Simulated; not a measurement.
# YPt, r2SCAN: a self-consistent calculation at fixed positions

Program: an electronic-structure code (development build), plane waves with its own PAW datasets. The cell is a known structure type with other elements put in, then strained and with its atoms displaced. It was generated, and needn't be a real material.

## Input

Lengths are in Å, energies in eV and positions fractional. Keys for the starting density, mixing and convergence are left out.

```yaml
crystal:
  lattice:
    - [1.609853, 2.789807, -0.00014]
    - [-1.609488, 2.789597, 3.0e-05]
    - [-0.000253, -9.5e-05, 4.807136]
  atoms:
    - { symbol: "Y", position: [0.933193, 0.027499, 0.993983] }
    - { symbol: Pt, position: [0.339093, 0.373685, 0.487565] }
kpoints:
  mp_grid: { grid: [6, 6, 4], shift: [0.0, 0.0, 0.0] }
magnetization:
  spin_polarized: false
scf:
  occupations: { method: cold, width: 0.1274 }
  lower_state_search: "off"
hamiltonian:
  pseudopotentials: { kind: paw }
  xc: r2scan
basis:
  ecutwfc: 500
```

## Result

- Free energy: -16397.3623 eV per cell, -8198.6812 eV per atom (its zero depends on the PAW datasets)
- Energy extrapolated to zero smearing: -16397.3622 eV per cell
- Valence electrons: 29
- k-points at the start of the run: 76
- Spin: not polarised

Electrons near each atom are the smooth valence density's integral over a sphere (radii in Å: Y 1.40, Pt 1.40). The spheres may overlap, only waves up to 11 Å⁻¹ are summed, and the values aren't ionic charges.

| Atom | Electrons |
|---|---|
| Y 1 | 9.03 |
| Pt 2 | 16.88 |

Long-wave Fourier components of the smooth valence density, as its integral over the cell times exp(-iG·r), in electrons:

| h k l | d, Å | Re | Im |
|---|---|---|---|
| 0 0 1 | 4.807 | -6.81 | -0.86 |
| 1 1 0 | 2.790 | 2.30 | 11.1 |
| 1 0 0 | 2.789 | -1.02 | -6.69 |
| 0 1 0 | 2.788 | -2.41 | -8.09 |
| 1 1 -1 | 2.413 | 5.15 | -7.53 |
| 1 1 1 | 2.413 | 6.38 | -6.93 |
| 1 0 -1 | 2.412 | 8.72 | 8.23 |
| 1 0 1 | 2.412 | 7.47 | 9.20 |
| 0 1 1 | 2.412 | 9.34 | 5.92 |
| 0 1 -1 | 2.412 | 10.2 | 4.69 |
| 0 0 2 | 2.404 | 12.2 | 1.61 |
| 1 1 -2 | 1.821 | 1.89 | 5.73 |
| 1 1 2 | 1.821 | 0.18 | 5.69 |
| 1 0 -2 | 1.821 | -1.25 | -3.26 |

This state isn't known to be the ground state.
